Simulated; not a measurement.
# Co2Cu4O6, a composed functional: a self-consistent calculation at fixed positions

Program: an electronic-structure code (development build), plane waves with its own PAW datasets. The cell is a slab in vacuum. It was generated, and needn't be a real material.

## Input

Lengths are in Å, energies in eV and positions fractional. Keys for the starting density, mixing and convergence are left out.

```yaml
crystal:
  lattice:
    - [9.264434, 0.0, 0.0]
    - [-0.204233, -3.10955, 0.0]
    - [0.0, 0.0, 13.485667]
  atoms:
    - { symbol: Co, position: [0.255238, 0.379735, 0.210665] }
    - { symbol: Co, position: [0.75728, 0.671766, 0.070235] }
    - { symbol: Cu, position: [0.082876, 0.812971, 0.068783] }
    - { symbol: Cu, position: [0.414719, 0.806451, 0.068782] }
    - { symbol: Cu, position: [0.590825, 0.228093, 0.204365] }
    - { symbol: Cu, position: [0.923238, 0.217769, 0.208714] }
    - { symbol: O, position: [0.250515, 0.445973, 0.067947] }
    - { symbol: O, position: [0.755507, 0.600879, 0.207122] }
    - { symbol: O, position: [0.094169, 0.897031, 0.208761] }
    - { symbol: O, position: [0.411147, 0.890058, 0.207194] }
    - { symbol: O, position: [0.597487, 0.152168, 0.069852] }
    - { symbol: O, position: [0.913011, 0.144464, 0.068962] }
kpoints:
  mp_grid: { grid: [2, 6, 1], shift: [0.5, 0.0, 0.0] }
magnetization:
  spin_polarized: false
scf:
  occupations: { method: cold, width: 0.0384 }
  lower_state_search: "off"
hamiltonian:
  pseudopotentials: { kind: paw }
  xc:
    exchange: { pbe: { weight: 1.0, kappa: 0.993, mu: 0.1901 } }
    correlation: { pbe: { weight: 1.0, beta: 0.045 } }
basis:
  ecutwfc: 420
```

## Result

- Free energy: -40111.9911 eV per cell, -3342.6659 eV per atom (its zero depends on the PAW datasets)
- Energy extrapolated to zero smearing: -40111.9893 eV per cell
- Valence electrons: 146
- k-points at the start of the run: 6
- Spin: not polarised

Electrons near each atom are the smooth valence density's integral over a sphere (radii in Å: Co 1.39, Cu 1.40, O 0.95). The spheres may overlap, only waves up to 11 Å⁻¹ are summed, and the values aren't ionic charges.

| Atom | Electrons |
|---|---|
| Co 1 | 16.58 |
| Co 2 | 16.73 |
| Cu 3 | 18.85 |
| Cu 4 | 19.14 |
| Cu 5 | 19.26 |
| Cu 6 | 18.85 |
| O 7 | 5.62 |
| O 8 | 5.63 |
| O 9 | 5.60 |
| O 10 | 5.62 |
| O 11 | 5.62 |
| O 12 | 5.61 |

Long-wave Fourier components of the smooth valence density, as the integral over the cell of the density times exp(-iG·r), in electrons:

| h k l | d, Å | Re | Im |
|---|---|---|---|
| 0 0 1 | 13.486 | 84.0 | -99.5 |
| 1 0 0 | 9.245 | 1.45 | -0.05 |
| 1 0 1 | 7.625 | 1.56 | -1.66 |
| 1 0 -1 | 7.625 | -0.32 | 0.18 |
| 0 0 2 | 6.743 | -14.8 | -86.9 |
| 1 0 2 | 5.448 | 0.49 | -2.56 |
| 1 0 -2 | 5.448 | -0.68 | -2.17 |
| 2 0 0 | 4.622 | 1.68 | 1.06 |
| 0 0 3 | 4.495 | -28.6 | -16.9 |
| 2 0 1 | 4.372 | 1.66 | -0.25 |
| 2 0 -1 | 4.372 | 0.91 | 1.80 |
| 1 0 3 | 4.043 | -0.87 | -2.82 |
| 1 0 -3 | 4.043 | 2.62 | -3.30 |
| 2 0 2 | 3.812 | 0.39 | -0.76 |

This state isn't known to be the ground state. Spin polarisation was switched off, and a magnetic state may lie much lower.
